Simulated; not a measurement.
# Sr4O8Pb2Pd, PBE: a self-consistent calculation at fixed positions

Program: an electronic-structure code (development build), plane waves with its own PAW datasets. The cell is a crystal's, with a point defect. It was generated, and needn't be a real material.

## Input

Lengths are in Å, energies in eV and positions fractional. Keys for the starting density, mixing and convergence are left out.

```yaml
crystal:
  lattice:
    - [6.397404, -0.237955, -0.017567]
    - [-0.388923, 10.110331, 0.048313]
    - [-0.009984, 0.016799, 3.650858]
  atoms:
    - { symbol: Sr, position: [0.089174, 0.301689, 0.541515] }
    - { symbol: Sr, position: [0.92599, 0.689646, 0.532916] }
    - { symbol: Sr, position: [0.572132, 0.177024, 0.517772] }
    - { symbol: Sr, position: [0.416167, 0.81968, 0.514779] }
    - { symbol: O, position: [0.364622, 0.320921, 0.967967] }
    - { symbol: O, position: [0.656599, 0.672201, 0.002098] }
    - { symbol: O, position: [0.879372, 0.182939, 0.001426] }
    - { symbol: O, position: [0.12562, 0.803452, 0.977211] }
    - { symbol: O, position: [0.21284, 0.046989, 0.453303] }
    - { symbol: O, position: [0.772005, 0.943455, 0.518909] }
    - { symbol: O, position: [0.693288, 0.454413, 0.47033] }
    - { symbol: O, position: [0.288869, 0.567254, 0.535071] }
    - { symbol: Pb, position: [0.024072, 0.988456, 0.039878] }
    - { symbol: Pb, position: [0.484625, 0.50413, 0.003001] }
    - { symbol: Pd, position: [0.549763, 0.983998, 0.988594] }
kpoints:
  mp_grid: { grid: [3, 2, 5], shift: [0.5, 0.5, 0.5] }
magnetization:
  spin_polarized: false
scf:
  occupations: { method: gaussian, width: 0.0377 }
  lower_state_search: "off"
hamiltonian:
  pseudopotentials: { kind: paw }
  xc: pbe
basis:
  ecutwfc: 420
```

## Result

- Free energy: -49504.8854 eV per cell, -3300.3257 eV per atom (its zero depends on the PAW datasets)
- Energy extrapolated to zero smearing: -49504.8854 eV per cell
- Valence electrons: 134
- k-points at the start of the run: 15
- Spin: not polarised

Electrons near each atom are the smooth valence density's integral over a sphere (radii in Å: Sr 1.40, O 0.95, Pb 1.40, Pd 1.40). The spheres may overlap, only waves up to 11 Å⁻¹ are summed, and the values aren't ionic charges.

| Atom | Electrons |
|---|---|
| Sr 1 | 8.13 |
| Sr 2 | 8.16 |
| Sr 3 | 8.19 |
| Sr 4 | 8.29 |
| O 5 | 5.72 |
| O 6 | 5.70 |
| O 7 | 5.59 |
| O 8 | 5.69 |
| O 9 | 5.66 |
| O 10 | 5.57 |
| O 11 | 5.56 |
| O 12 | 5.58 |
| Pb 13 | 12.24 |
| Pb 14 | 12.39 |
| Pd 15 | 17.46 |

Long-wave Fourier components of the smooth valence density, as its integral over the cell times exp(-iG·r), in electrons:

| h k l | d, Å | Re | Im |
|---|---|---|---|
| 0 1 0 | 10.089 | 17.8 | 4.11 |
| 1 0 0 | 6.383 | -15.9 | 1.25 |
| 1 -1 0 | 5.588 | 9.43 | 3.99 |
| 1 1 0 | 5.219 | 6.70 | 3.66 |
| 0 2 0 | 5.044 | 18.8 | 1.64 |
| 1 -2 0 | 4.112 | -24.2 | 6.24 |
| 1 2 0 | 3.820 | -10.2 | 1.52 |
| 0 0 1 | 3.651 | 8.32 | 3.38 |
| 0 1 1 | 3.443 | 10.2 | -1.21 |
| 0 1 -1 | 3.423 | 11.4 | 3.63 |
| 0 3 0 | 3.363 | 12.5 | 7.53 |
| 2 0 0 | 3.192 | 17.2 | -9.43 |
| 1 0 -1 | 3.176 | -10.5 | 4.66 |
| 1 0 1 | 3.162 | -8.68 | 0.99 |

This state isn't known to be the ground state.
